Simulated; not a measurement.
# O4Pt2Ag2, HSE06: a self-consistent calculation at fixed positions

Program: an electronic-structure code (development build), plane waves with its own PAW datasets. The cell is a known structure type with other elements put in, at an estimated volume. It was generated, and needn't be a real material.

## Input

Lengths are in Å, energies in eV and positions fractional. Keys for the starting density, mixing and convergence are left out.

```yaml
crystal:
  lattice:
    - [5.935435, 0.0, 0.0]
    - [0.0, 2.839562, 0.0]
    - [-1.911043, 0.0, 5.844759]
  atoms:
    - { symbol: O, position: [0.2969, 0.504, 0.3561] }
    - { symbol: O, position: [0.7031, 0.004, 0.1439] }
    - { symbol: O, position: [0.7031, 0.496, 0.6439] }
    - { symbol: O, position: [0.2969, 0.996, 0.8561] }
    - { symbol: Pt, position: [0.5, 0.0, 0.5] }
    - { symbol: Pt, position: [0.5, 0.5, 0.0] }
    - { symbol: Ag, position: [0.0, 0.0, 0.0] }
    - { symbol: Ag, position: [0.0, 0.5, 0.5] }
kpoints:
  mp_grid: { grid: [2, 5, 2], shift: [0, 0, 0] }
magnetization:
  spin_polarized: false
scf:
  occupations: { method: fermi_dirac }
hamiltonian:
  pseudopotentials: { kind: paw }
  xc: hse06
basis:
  ecutwfc: 420
```

## Result

The hybrid ran on the mesh above. Its free energy and density were then corrected to a 3×6×3 mesh, by adding the change that a PBE run showed between the two meshes.

- Free energy: -42496.0267 eV per cell, -5312.0033 eV per atom (its zero depends on the PAW datasets)
- Valence electrons: 98
- k-points at the start of the run: 12
- Spin: not polarised

Electrons near each atom are the smooth valence density's integral over a sphere (radii in Å: O 0.95, Pt 1.40, Ag 1.40). The spheres may overlap, only waves up to 11 Å⁻¹ are summed, and the values aren't ionic charges.

| Atom | Electrons |
|---|---|
| O 1 | 5.81 |
| O 2 | 5.81 |
| O 3 | 5.81 |
| O 4 | 5.81 |
| Pt 5 | 17.96 |
| Pt 6 | 17.96 |
| Ag 7 | 18.00 |
| Ag 8 | 18.00 |

Long-wave Fourier components of the smooth valence density, as its integral over the cell times exp(-iG·r), in electrons:

| h k l | d, Å | Re | Im |
|---|---|---|---|
| 1 0 0 | 5.641 | -3.70 | 0.00 |
| 1 0 -2 | 3.004 | -11.1 | 0.00 |
| 0 0 2 | 2.922 | 41.5 | 0.00 |
| 2 0 0 | 2.821 | 30.4 | 0.00 |
| 0 1 1 | 2.554 | 13.5 | 0.00 |
| 0 1 -1 | 2.554 | 13.5 | 0.00 |
| 1 1 0 | 2.536 | 0.37 | 0.00 |
| 1 -1 0 | 2.536 | -0.37 | 0.00 |
| 1 1 -1 | 2.455 | 24.7 | 0.00 |
| 1 -1 -1 | 2.455 | 24.7 | 0.00 |
| 2 0 -2 | 2.444 | 49.5 | 0.00 |
| 1 0 2 | 2.317 | 18.2 | 0.00 |
| 1 1 1 | 2.216 | 42.5 | 0.00 |
| 1 -1 1 | 2.216 | 42.5 | 0.00 |

This state isn't known to be the ground state.
